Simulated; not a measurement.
# Os4Si4Sm2, PBE: a self-consistent calculation at fixed positions

Program: an electronic-structure code (development build), plane waves with its own PAW datasets. The cell is strained, with displaced atoms. It was generated, and needn't be a real material.

## Input

Lengths are in Å, energies in eV and positions fractional. Keys for the starting density, mixing and convergence are left out.

```yaml
crystal:
  lattice:
    - [-2.039919, 1.985069, 4.885424]
    - [4.05067, 0.028349, -0.024321]
    - [2.096618, 6.157902, -4.947158]
  atoms:
    - { symbol: Os, position: [0.122752, 0.297431, 0.63067] }
    - { symbol: Os, position: [0.639002, 0.305315, 0.123359] }
    - { symbol: Os, position: [0.369966, 0.762302, 0.872401] }
    - { symbol: Os, position: [0.901969, 0.77057, 0.377052] }
    - { symbol: Si, position: [0.055005, 0.38415, 0.297714] }
    - { symbol: Si, position: [0.541037, 0.332686, 0.810086] }
    - { symbol: Si, position: [0.410203, 0.629818, 0.167853] }
    - { symbol: Si, position: [0.901846, 0.613257, 0.678048] }
    - { symbol: Sm, position: [0.982418, 0.96881, 0.996175] }
    - { symbol: Sm, position: [0.48803, 0.962661, 0.509822] }
kpoints:
  mp_grid: { grid: [4, 5, 3], shift: [0.0, 0.0, 0.0] }
magnetization:
  spin_polarized: false
scf:
  occupations: { method: fermi_dirac }
  lower_state_search: "off"
hamiltonian:
  pseudopotentials: { kind: paw }
  xc: pbe
basis:
  ecutwfc: 420
```

## Result

- Free energy: -64566.3896 eV per cell, -6456.6390 eV per atom (its zero depends on the PAW datasets)
- Energy extrapolated to zero smearing: -64565.6891 eV per cell
- Valence electrons: 112
- k-points at the start of the run: 31
- Spin: not polarised

Electrons near each atom are the smooth valence density's integral over a sphere (radii in Å: Os 1.40, Si 1.40, Sm 1.40). The spheres may overlap, only waves up to 11 Å⁻¹ are summed, and the values aren't ionic charges.

| Atom | Electrons |
|---|---|
| Os 1 | 15.25 |
| Os 2 | 15.26 |
| Os 3 | 15.35 |
| Os 4 | 15.18 |
| Si 5 | 4.41 |
| Si 6 | 4.57 |
| Si 7 | 4.12 |
| Si 8 | 4.16 |
| Sm 9 | 13.83 |
| Sm 10 | 13.81 |

Long-wave Fourier components of the smooth valence density, as the integral over the cell of the density times exp(-iG·r), in electrons:

| h k l | d, Å | Re | Im |
|---|---|---|---|
| 0 0 1 | 7.556 | 0.64 | 2.00 |
| 1 0 0 | 5.051 | 2.51 | -0.73 |
| 1 0 -1 | 4.888 | -26.3 | 5.24 |
| 0 0 2 | 3.778 | 15.5 | -1.50 |
| 1 -1 -1 | 3.757 | 21.2 | -1.29 |
| 1 0 1 | 3.738 | 15.2 | 0.49 |
| 0 1 0 | 3.726 | 10.9 | 5.25 |
| 0 1 1 | 3.574 | -0.37 | 0.17 |
| 1 -1 0 | 3.549 | -1.97 | -0.30 |
| 1 0 -2 | 3.546 | -2.69 | -0.77 |
| 1 -1 -2 | 3.206 | -1.37 | -1.35 |
| 0 1 -1 | 3.150 | -0.92 | -1.65 |
| 0 1 2 | 2.891 | -13.7 | 11.8 |
| 1 -1 1 | 2.852 | -13.9 | -7.05 |

This state isn't known to be the ground state. Spin polarisation was switched off, and a magnetic state may lie much lower.
